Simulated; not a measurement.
# ScPd, PBE: a self-consistent calculation at fixed positions

Program: an electronic-structure code (development build), plane waves with its own PAW datasets. The cell is a known structure type with other elements put in, then strained and with its atoms displaced. It was generated, and needn't be a real material.

## Input

Lengths are in Å, energies in eV and positions fractional. Keys for the starting density, mixing and convergence are left out.

```yaml
crystal:
  lattice:
    - [3.295644, 0.022236, 0.008402]
    - [0.022236, 3.195288, 0.038791]
    - [0.008402, 0.038791, 3.3004]
  atoms:
    - { symbol: Sc, position: [0.504133, 0.478806, 0.508156] }
    - { symbol: Pd, position: [0.003405, 0.999106, 0.003947] }
kpoints:
  mp_grid: { grid: [6, 6, 6], shift: [0.5, 0.5, 0.0] }
magnetization:
  spin_polarized: false
scf:
  occupations: { method: fermi_dirac }
  lower_state_search: "off"
hamiltonian:
  pseudopotentials: { kind: paw }
  xc: pbe
basis:
  ecutwfc: 420
```

## Result

- Free energy: -9110.4003 eV per cell, -4555.2001 eV per atom (its zero depends on the PAW datasets)
- Energy extrapolated to zero smearing: -9110.3705 eV per cell
- Valence electrons: 29
- k-points at the start of the run: 108
- Spin: not polarised

Electrons near each atom are the smooth valence density's integral over a sphere (radii in Å: Sc 1.40, Pd 1.40). The spheres may overlap, only waves up to 11 Å⁻¹ are summed, and the values aren't ionic charges.

| Atom | Electrons |
|---|---|
| Sc 1 | 9.65 |
| Pd 2 | 17.40 |

Long-wave Fourier components of the smooth valence density, as its integral over the cell times exp(-iG·r), in electrons:

| h k l | d, Å | Re | Im |
|---|---|---|---|
| 0 0 1 | 3.300 | 5.72 | 0.04 |
| 1 0 0 | 3.295 | 5.70 | -0.09 |
| 0 1 0 | 3.194 | 5.66 | -0.82 |
| 1 0 1 | 2.337 | 14.0 | -0.80 |
| 1 0 -1 | 2.326 | 13.9 | 0.15 |
| 0 1 1 | 2.323 | 13.9 | 0.23 |
| 1 1 0 | 2.309 | 13.8 | 0.38 |
| 1 -1 0 | 2.278 | 13.5 | -0.99 |
| 0 1 -1 | 2.268 | 13.4 | 1.14 |
| 1 1 1 | 1.911 | 2.95 | -0.49 |
| 1 -1 -1 | 1.887 | 2.91 | 0.39 |
| 1 1 -1 | 1.874 | 2.90 | -0.53 |
| 1 -1 1 | 1.863 | 2.89 | 0.43 |
| 0 0 2 | 1.650 | 8.14 | -0.56 |

This state isn't known to be the ground state.
